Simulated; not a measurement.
# Hg2F8Ca2, a composed functional: a self-consistent calculation at fixed positions

Program: an electronic-structure code (development build), plane waves with its own PAW datasets. The cell is a known structure type with other elements put in, at an estimated volume. It was generated, and needn't be a real material.

## Input

Lengths are in Å, energies in eV and positions fractional. Keys for the starting density, mixing and convergence are left out.

```yaml
crystal:
  lattice:
    - [0.0, 5.616628, 0.0]
    - [5.616628, 0.0, 0.0]
    - [2.808314, 2.808314, -5.809722]
  atoms:
    - { symbol: Hg, position: [0.0, 0.0, 0.0] }
    - { symbol: Hg, position: [0.75, 0.25, 0.5] }
    - { symbol: F, position: [0.252, 0.357, 0.816] }
    - { symbol: F, position: [0.107, 0.182, 0.316] }
    - { symbol: F, position: [0.932, 0.827, 0.816] }
    - { symbol: F, position: [0.577, 0.502, 0.316] }
    - { symbol: F, position: [0.498, 0.893, 0.684] }
    - { symbol: F, position: [0.643, 0.068, 0.184] }
    - { symbol: F, position: [0.818, 0.423, 0.684] }
    - { symbol: F, position: [0.173, 0.748, 0.184] }
    - { symbol: Ca, position: [0.5, 0.5, 0.0] }
    - { symbol: Ca, position: [0.25, 0.75, 0.5] }
kpoints:
  mp_grid: { grid: [4, 4, 3], shift: [0.5, 0.5, 0.5] }
magnetization:
  spin_polarized: false
scf:
  occupations: { method: gaussian, width: 0.0131 }
  lower_state_search: "off"
hamiltonian:
  pseudopotentials: { kind: paw }
  xc:
    exchange: { pbe: { weight: 1.0, kappa: 1.219, mu: 0.199 } }
    correlation: lda
basis:
  ecutwfc: 420
```

## Result

- Free energy: -37979.7884 eV per cell, -3164.9824 eV per atom (its zero depends on the PAW datasets)
- Energy extrapolated to zero smearing: -37979.7884 eV per cell
- Valence electrons: 116
- k-points at the start of the run: 24
- Spin: not polarised

Electrons near each atom are the smooth valence density's integral over a sphere (radii in Å: Hg 1.40, F 0.96, Ca 1.40). The spheres may overlap, only waves up to 11 Å⁻¹ are summed, and the values aren't ionic charges.

| Atom | Electrons |
|---|---|
| Hg 1 | 18.83 |
| Hg 2 | 18.83 |
| F 3 | 6.76 |
| F 4 | 6.76 |
| F 5 | 6.76 |
| F 6 | 6.76 |
| F 7 | 6.76 |
| F 8 | 6.76 |
| F 9 | 6.76 |
| F 10 | 6.76 |
| Ca 11 | 8.31 |
| Ca 12 | 8.31 |

Long-wave Fourier components of the smooth valence density, as its integral over the cell times exp(-iG·r), in electrons:

| h k l | d, Å | Re | Im |
|---|---|---|---|
| 0 1 0 | 5.057 | 9.24 | -9.24 |
| 0 1 1 | 5.057 | 9.24 | 9.24 |
| 1 0 0 | 5.057 | 9.24 | 9.24 |
| 1 0 1 | 5.057 | 9.24 | -9.24 |
| 1 1 0 | 3.279 | 37.8 | 0.00 |
| 1 1 2 | 3.279 | 37.8 | 0.00 |
| 1 -1 1 | 3.279 | 37.8 | 0.00 |
| 1 -1 -1 | 3.279 | 37.8 | 0.00 |
| 0 1 2 | 3.188 | 13.5 | -13.5 |
| 0 1 -1 | 3.188 | 13.5 | 13.5 |
| 1 0 2 | 3.188 | 13.5 | 13.5 |
| 1 0 -1 | 3.188 | 13.5 | -13.5 |
| 0 0 2 | 2.905 | 5.76 | 0.00 |
| 0 2 1 | 2.808 | 4.28 | 0.00 |

This state isn't known to be the ground state.
